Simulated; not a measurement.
# C6Nd2Fe6, a composed functional: a self-consistent calculation at fixed positions

Program: an electronic-structure code (development build), plane waves with its own PAW datasets. The cell is a known structure type with other elements put in, at an estimated volume. It was generated, and needn't be a real material.

## Input

Lengths are in Å, energies in eV and positions fractional. Keys for the starting density, mixing and convergence are left out.

```yaml
crystal:
  lattice:
    - [3.398585, 0.0, 0.0]
    - [-1.699292, 2.943266, 0.0]
    - [0.0, 0.0, 16.993936]
  atoms:
    - { symbol: C, position: [0.3333, 0.6667, 0.25] }
    - { symbol: C, position: [0.6666, 0.3333, 0.75] }
    - { symbol: C, position: [0.3333, 0.6667, 0.5876] }
    - { symbol: C, position: [0.6666, 0.3333, 0.0876] }
    - { symbol: C, position: [0.3333, 0.6667, 0.9124] }
    - { symbol: C, position: [0.6667, 0.3334, 0.4124] }
    - { symbol: Nd, position: [0.0, 0.0, 0.0] }
    - { symbol: Nd, position: [0.0, 0.0, 0.5] }
    - { symbol: Fe, position: [0.3333, 0.6667, 0.1293] }
    - { symbol: Fe, position: [0.6666, 0.3333, 0.6293] }
    - { symbol: Fe, position: [0.3333, 0.6667, 0.3707] }
    - { symbol: Fe, position: [0.6667, 0.3334, 0.8707] }
    - { symbol: Fe, position: [0.3333, 0.6667, 0.75] }
    - { symbol: Fe, position: [0.6666, 0.3333, 0.25] }
kpoints:
  mp_grid: { grid: [6, 6, 1], shift: [0.0, 0.0, 0.0] }
magnetization:
  spin_polarized: false
scf:
  occupations: { method: fermi_dirac }
  lower_state_search: standard
hamiltonian:
  pseudopotentials: { kind: paw }
  xc: { exchange: r2scan, correlation: pbesol }
basis:
  ecutwfc: 500
```

## Result

- Free energy: -43154.0136 eV per cell, -3082.4295 eV per atom (its zero depends on the PAW datasets)
- Energy extrapolated to zero smearing: -43153.6318 eV per cell
- Valence electrons: 148
- k-points at the start of the run: 20
- Spin: not polarised

Electrons near each atom are the smooth valence density's integral over a sphere (radii in Å: C 1.06, Nd 1.40, Fe 1.40). The spheres may overlap, only waves up to 11 Å⁻¹ are summed, and the values aren't ionic charges.

| Atom | Electrons |
|---|---|
| C 1 | 3.91 |
| C 2 | 3.91 |
| C 3 | 3.77 |
| C 4 | 3.77 |
| C 5 | 3.77 |
| C 6 | 3.77 |
| Nd 7 | 11.85 |
| Nd 8 | 11.85 |
| Fe 9 | 16.03 |
| Fe 10 | 16.03 |
| Fe 11 | 16.03 |
| Fe 12 | 16.03 |
| Fe 13 | 16.01 |
| Fe 14 | 16.01 |

Long-wave Fourier components of the smooth valence density, as its integral over the cell times exp(-iG·r), in electrons:

| h k l | d, Å | Re | Im |
|---|---|---|---|
| 0 0 2 | 8.497 | -9.32 | 0.00 |
| 0 0 4 | 4.248 | -8.96 | 0.00 |
| 0 1 0 | 2.943 | -28.2 | 0.00 |
| 1 0 0 | 2.943 | -28.3 | -0.01 |
| 1 -1 0 | 2.943 | -28.3 | -0.01 |
| 0 1 1 | 2.900 | 8.56 | 0.00 |
| 0 1 -1 | 2.900 | -8.57 | 0.01 |
| 1 0 1 | 2.900 | -8.56 | 0.00 |
| 1 0 -1 | 2.900 | 8.57 | 0.00 |
| 1 -1 1 | 2.900 | 8.56 | 0.00 |
| 1 -1 -1 | 2.900 | -8.56 | 0.00 |
| 0 0 6 | 2.832 | -16.4 | 0.00 |
| 0 1 2 | 2.781 | 23.9 | -0.01 |
| 0 1 -2 | 2.781 | 23.9 | 0.01 |

This state isn't known to be the ground state.
